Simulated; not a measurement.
# Pb2O7N2F2, a composed functional: a self-consistent calculation at fixed positions

Program: an electronic-structure code (development build), plane waves with its own PAW datasets. The cell is strained, with displaced atoms. It was generated, and needn't be a real material.

## Input

Lengths are in Å, energies in eV and positions fractional. Keys for the starting density, mixing and convergence are left out.

```yaml
crystal:
  lattice:
    - [-5.076356, -0.002204, -0.028031]
    - [0.026608, 0.000656, 4.813457]
    - [0.016513, 7.390558, 2.407735]
  atoms:
    - { symbol: Pb, position: [0.008278, 0.133312, 0.750016] }
    - { symbol: Pb, position: [0.992438, 0.888538, 0.21078] }
    - { symbol: O, position: [0.506843, 0.27558, 0.759804] }
    - { symbol: O, position: [0.523976, 0.053551, 0.249471] }
    - { symbol: O, position: [0.301251, 0.702662, 0.629149] }
    - { symbol: O, position: [0.720905, 0.3339, 0.376271] }
    - { symbol: O, position: [0.686737, 0.658389, 0.631871] }
    - { symbol: O, position: [0.2715, 0.310615, 0.376521] }
    - { symbol: "N", position: [0.475587, 0.55393, 0.667705] }
    - { symbol: "N", position: [0.506857, 0.222607, 0.314096] }
    - { symbol: F, position: [0.758891, 0.773608, 0.981308] }
    - { symbol: F, position: [0.25586, 0.749828, 0.993092] }
    - { symbol: O, position: [0.96792, 0.276194, 0.026239] }
kpoints:
  mp_grid: { grid: [4, 4, 3], shift: [0.0, 0.5, 0.5] }
magnetization:
  spin_polarized: false
scf:
  occupations: { method: fermi_dirac, width: 0.0813 }
  lower_state_search: "off"
hamiltonian:
  pseudopotentials: { kind: paw }
  xc: { exchange: r2scan, correlation: pbe }
basis:
  ecutwfc: 500
```

## Result

- Free energy: -30188.7233 eV per cell, -2322.2095 eV per atom (its zero depends on the PAW datasets)
- Energy extrapolated to zero smearing: -30188.6274 eV per cell
- Valence electrons: 94
- k-points at the start of the run: 24
- Spin: not polarised

Electrons near each atom are the smooth valence density's integral over a sphere (radii in Å: Pb 1.40, O 0.95, N 1.02, F 0.96). The spheres may overlap, only waves up to 11 Å⁻¹ are summed, and the values aren't ionic charges.

| Atom | Electrons |
|---|---|
| Pb 1 | 11.69 |
| Pb 2 | 11.88 |
| O 3 | 5.87 |
| O 4 | 6.39 |
| O 5 | 6.31 |
| O 6 | 5.78 |
| O 7 | 6.20 |
| O 8 | 5.68 |
| N 9 | 7.39 |
| N 10 | 6.72 |
| F 11 | 6.66 |
| F 12 | 6.64 |
| O 13 | 5.52 |

Long-wave Fourier components of the smooth valence density, as its integral over the cell times exp(-iG·r), in electrons:

| h k l | d, Å | Re | Im |
|---|---|---|---|
| 0 0 1 | 7.390 | 2.74 | 0.68 |
| 1 0 0 | 5.076 | 2.64 | 1.48 |
| 0 1 1 | 4.577 | 7.03 | 0.04 |
| 0 1 0 | 4.576 | 6.61 | -3.11 |
| 1 0 -1 | 4.186 | 12.1 | 3.41 |
| 1 0 1 | 4.183 | 15.7 | -0.48 |
| 0 0 2 | 3.695 | -14.2 | -3.77 |
| 0 1 2 | 3.443 | 6.52 | 15.8 |
| 0 1 -1 | 3.442 | 11.7 | 17.6 |
| 1 -1 -1 | 3.418 | 10.6 | -4.16 |
| 1 -1 0 | 3.416 | 10.6 | -1.15 |
| 1 1 0 | 3.382 | 13.5 | 1.41 |
| 1 1 1 | 3.381 | 14.1 | 7.39 |
| 1 0 -2 | 2.989 | 3.38 | 3.27 |

This state isn't known to be the ground state.
